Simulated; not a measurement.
# GdS, a composed functional: a self-consistent calculation at fixed positions

Program: an electronic-structure code (development build), plane waves with its own PAW datasets. The cell is a known structure type with other elements put in, at an estimated volume. It was generated, and needn't be a real material.

## Input

Lengths are in Å, energies in eV and positions fractional. Keys for the starting density, mixing and convergence are left out.

```yaml
crystal:
  lattice:
    - [0.0, 2.837314, 2.837314]
    - [2.837314, 0.0, 2.837314]
    - [2.837314, 2.837314, 0.0]
  atoms:
    - { symbol: Gd, position: [0.0, 0.0, 0.0] }
    - { symbol: S, position: [0.5, 0.5, 0.5] }
kpoints:
  mp_grid: { grid: [6, 6, 6], shift: [0.0, 0.0, 0.0] }
magnetization:
  spin_polarized: false
scf:
  occupations: { method: fermi_dirac }
  lower_state_search: "off"
hamiltonian:
  pseudopotentials: { kind: paw }
  xc: { exchange: pbe, correlation: pbe }
basis:
  ecutwfc: 420
```

## Result

- Free energy: -10231.7702 eV per cell, -5115.8851 eV per atom (its zero depends on the PAW datasets)
- Energy extrapolated to zero smearing: -10231.3582 eV per cell
- Valence electrons: 24
- k-points at the start of the run: 16
- Spin: not polarised

Electrons near each atom are the smooth valence density's integral over a sphere (radii in Å: Gd 1.40, S 1.32). The spheres may overlap, only waves up to 11 Å⁻¹ are summed, and the values aren't ionic charges.

| Atom | Electrons |
|---|---|
| Gd 1 | 15.89 |
| S 2 | 5.45 |

Long-wave Fourier components of the smooth valence density, as its integral over the cell times exp(-iG·r), in electrons:

| h k l | d, Å | Re | Im |
|---|---|---|---|
| 0 0 1 | 3.276 | 8.25 | 0.00 |
| 0 1 0 | 3.276 | 8.25 | 0.00 |
| 1 0 0 | 3.276 | 8.25 | 0.00 |
| 1 1 1 | 3.276 | 8.25 | 0.00 |
| 0 1 1 | 2.837 | 12.5 | 0.00 |
| 1 0 1 | 2.837 | 12.5 | 0.00 |
| 1 1 0 | 2.837 | 12.5 | 0.00 |
| 0 1 -1 | 2.006 | 7.47 | 0.00 |
| 1 0 -1 | 2.006 | 7.47 | 0.00 |
| 1 1 2 | 2.006 | 7.47 | 0.00 |
| 1 2 1 | 2.006 | 7.47 | 0.00 |
| 1 -1 0 | 2.006 | 7.47 | 0.00 |
| 2 1 1 | 2.006 | 7.47 | 0.00 |
| 0 1 2 | 1.711 | 4.80 | 0.00 |

This state isn't known to be the ground state.
